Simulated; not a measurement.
# Bi4F5HgN4, r2SCAN: a self-consistent calculation at fixed positions

Program: an electronic-structure code (development build), plane waves with its own PAW datasets. The cell is a crystal's, with a point defect. It was generated, and needn't be a real material.

## Input

Lengths are in Å, energies in eV and positions fractional. Keys for the starting density, mixing and convergence are left out.

```yaml
crystal:
  lattice:
    - [0.077892, 5.602401, -0.028473]
    - [6.368796, 0.0861, -0.266609]
    - [-2.177154, 2.800959, -6.711516]
  atoms:
    - { symbol: Bi, position: [0.58774, 0.332843, 0.312813] }
    - { symbol: Bi, position: [0.910216, 0.175686, 0.668611] }
    - { symbol: Bi, position: [0.38024, 0.6909, 0.652043] }
    - { symbol: Bi, position: [0.113848, 0.823192, 0.316313] }
    - { symbol: F, position: [0.439868, 0.971618, 0.215815] }
    - { symbol: Hg, position: [0.680995, 0.502022, 0.770849] }
    - { symbol: F, position: [0.562999, 0.031981, 0.762489] }
    - { symbol: F, position: [0.356494, 0.487861, 0.1851] }
    - { symbol: F, position: [0.923205, 0.230795, 0.985569] }
    - { symbol: F, position: [0.131871, 0.729055, 0.00284] }
    - { symbol: "N", position: [0.238545, 0.348669, 0.600517] }
    - { symbol: "N", position: [0.852229, 0.138057, 0.415855] }
    - { symbol: "N", position: [0.753934, 0.615397, 0.392514] }
    - { symbol: "N", position: [0.137381, 0.857643, 0.60633] }
kpoints:
  mp_grid: { grid: [4, 3, 3], shift: [0.5, 0.5, 0.5] }
magnetization:
  spin_polarized: false
scf:
  occupations: { method: fermi_dirac, width: 0.0192 }
  lower_state_search: "off"
hamiltonian:
  pseudopotentials: { kind: paw }
  xc: r2scan
basis:
  ecutwfc: 500
```

## Result

- Free energy: -69043.9926 eV per cell, -4931.7138 eV per atom (its zero depends on the PAW datasets)
- Energy extrapolated to zero smearing: -69043.9869 eV per cell
- Valence electrons: 135
- k-points at the start of the run: 18
- Spin: not polarised

Electrons near each atom are the smooth valence density's integral over a sphere (radii in Å: Bi 1.40, F 0.96, Hg 1.40, N 1.02). The spheres may overlap, only waves up to 11 Å⁻¹ are summed, and the values aren't ionic charges.

| Atom | Electrons |
|---|---|
| Bi 1 | 12.77 |
| Bi 2 | 13.44 |
| Bi 3 | 13.18 |
| Bi 4 | 12.82 |
| F 5 | 6.73 |
| Hg 6 | 18.96 |
| F 7 | 6.72 |
| F 8 | 6.71 |
| F 9 | 6.66 |
| F 10 | 6.68 |
| N 11 | 4.71 |
| N 12 | 4.82 |
| N 13 | 4.74 |
| N 14 | 5.01 |

Long-wave Fourier components of the smooth valence density, as its integral over the cell times exp(-iG·r), in electrons:

| h k l | d, Å | Re | Im |
|---|---|---|---|
| 0 0 1 | 6.784 | -18.4 | 10.8 |
| 0 1 0 | 6.128 | -11.0 | -0.38 |
| 0 1 -1 | 5.333 | -5.97 | 7.33 |
| 1 0 1 | 5.192 | -14.5 | 0.02 |
| 1 0 0 | 5.162 | -6.61 | 5.41 |
| 1 1 0 | 4.230 | 45.3 | -10.4 |
| 1 -1 1 | 4.124 | -24.7 | 0.87 |
| 0 1 1 | 4.031 | 0.23 | -7.55 |
| 1 1 1 | 3.817 | 14.5 | 3.15 |
| 1 -1 0 | 3.716 | -11.6 | -7.38 |
| 1 0 2 | 3.533 | 6.49 | -8.33 |
| 1 0 -1 | 3.504 | 15.2 | -1.07 |
| 1 1 -1 | 3.398 | -30.6 | -0.35 |
| 0 0 2 | 3.392 | -31.2 | -4.70 |

This state isn't known to be the ground state.
